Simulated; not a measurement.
# Ca2Ni2Ge2Hg2, PBE +U with spin-orbit coupling: a self-consistent calculation at fixed positions

Program: an electronic-structure code (development build), plane waves with its own PAW datasets. The cell is a known structure type with other elements put in, then strained and with its atoms displaced. It was generated, and needn't be a real material.

## Input

Lengths are in Å, energies in eV and positions fractional. Keys for the starting density, mixing and convergence are left out.

```yaml
crystal:
  lattice:
    - [4.385585, -0.005125, 0.009775]
    - [-0.005125, 4.302286, -0.014289]
    - [0.018958, -0.027712, 8.34361]
  atoms:
    - { symbol: Ca, position: [0.248991, 0.270758, 0.15517] }
    - { symbol: Ca, position: [0.786309, 0.768885, 0.837361] }
    - { symbol: Ni, position: [0.717649, 0.264079, 0.503388], spin: 2, spin_axis: [0.00227, -0.00332, 0.99999] }
    - { symbol: Ni, position: [0.282587, 0.785893, 0.492865], spin: 2, spin_axis: [0.00227, -0.00332, 0.99999] }
    - { symbol: Ge, position: [0.221695, 0.221292, 0.664568] }
    - { symbol: Ge, position: [0.775922, 0.765523, 0.335091] }
    - { symbol: Hg, position: [0.739217, 0.231886, 0.994081] }
    - { symbol: Hg, position: [0.222295, 0.725343, 0.997368] }
kpoints:
  mp_grid: { grid: [4, 4, 2], shift: [0.5, 0.5, 0.0] }
magnetization:
  noncollinear: true
  spin_orbit: true
scf:
  occupations: { method: cold, width: 0.0891 }
hamiltonian:
  pseudopotentials: { kind: paw_fr }
  xc: pbe
  hubbard:
    projectors: all-electron-ortho-atomic
    sites: [{ species: Ni, l: d, u_eff: 4.94 }]
basis:
  ecutwfc: 420
```

## Result

- Free energy: -51604.2796 eV per cell, -6450.5350 eV per atom (its zero depends on the PAW datasets)
- Energy extrapolated to zero smearing: -51604.2792 eV per cell
- Valence electrons: 124
- k-points at the start of the run: 32
- Spin: spinor wavefunctions
- Total spin moment of the cell: about (0.0, -0.1, -0.1) μB

Electrons near each atom are the smooth valence density's integral over a sphere (radii in Å: Ca 1.40, Ni 1.38, Ge 1.40, Hg 1.40). The spheres may overlap, only waves up to 11 Å⁻¹ are summed, and the values aren't ionic charges. The spin moments are the program's own, under a smooth weight round each atom that overlaps its neighbours', so an atom can show some of a neighbour's spin and they needn't add up to the total.

| Atom | Electrons | Spin moment (x, y, z), μB |
|---|---|---|
| Ca 1 | 8.99 | 0.00, 0.00, 0.00 |
| Ca 2 | 9.09 | 0.00, 0.00, 0.00 |
| Ni 3 | 17.36 | -0.14, 0.42, -0.01 |
| Ni 4 | 17.37 | 0.15, -0.52, -0.06 |
| Ge 5 | 12.82 | 0.00, -0.01, 0.00 |
| Ge 6 | 12.83 | 0.00, 0.00, 0.00 |
| Hg 7 | 18.98 | 0.00, 0.00, 0.00 |
| Hg 8 | 19.01 | 0.00, 0.00, 0.00 |

Eigenvalues of the Hubbard occupation matrices (spin and orbital together):

- Ni 3 3d: 0.07 0.95 0.95 0.96 0.96 0.96 0.96 0.97 0.98 0.98
- Ni 4 3d: 0.07 0.94 0.95 0.95 0.96 0.97 0.97 0.97 0.97 0.99

Long-wave Fourier components of the smooth valence density, as its integral over the cell times exp(-iG·r), in electrons:

| h k l | d, Å | Re | Im |
|---|---|---|---|
| 0 0 1 | 8.343 | -0.85 | 0.82 |
| 1 0 0 | 4.386 | 0.96 | 0.05 |
| 0 1 0 | 4.302 | 4.56 | -0.29 |
| 0 0 2 | 4.172 | 44.9 | 2.10 |
| 1 0 1 | 3.889 | 12.7 | 1.31 |
| 1 0 -1 | 3.875 | 0.58 | -1.67 |
| 0 1 -1 | 3.834 | -12.9 | -2.05 |
| 0 1 1 | 3.813 | 4.38 | 1.97 |
| 1 -1 0 | 3.075 | -21.5 | -4.43 |
| 1 1 0 | 3.068 | 21.0 | 4.01 |
| 1 0 2 | 3.029 | -32.1 | 0.56 |
| 1 0 -2 | 3.016 | 19.3 | -1.15 |
| 0 1 -2 | 3.005 | 28.2 | -1.88 |
| 0 1 2 | 2.985 | -28.0 | -0.03 |

This state isn't known to be the ground state.
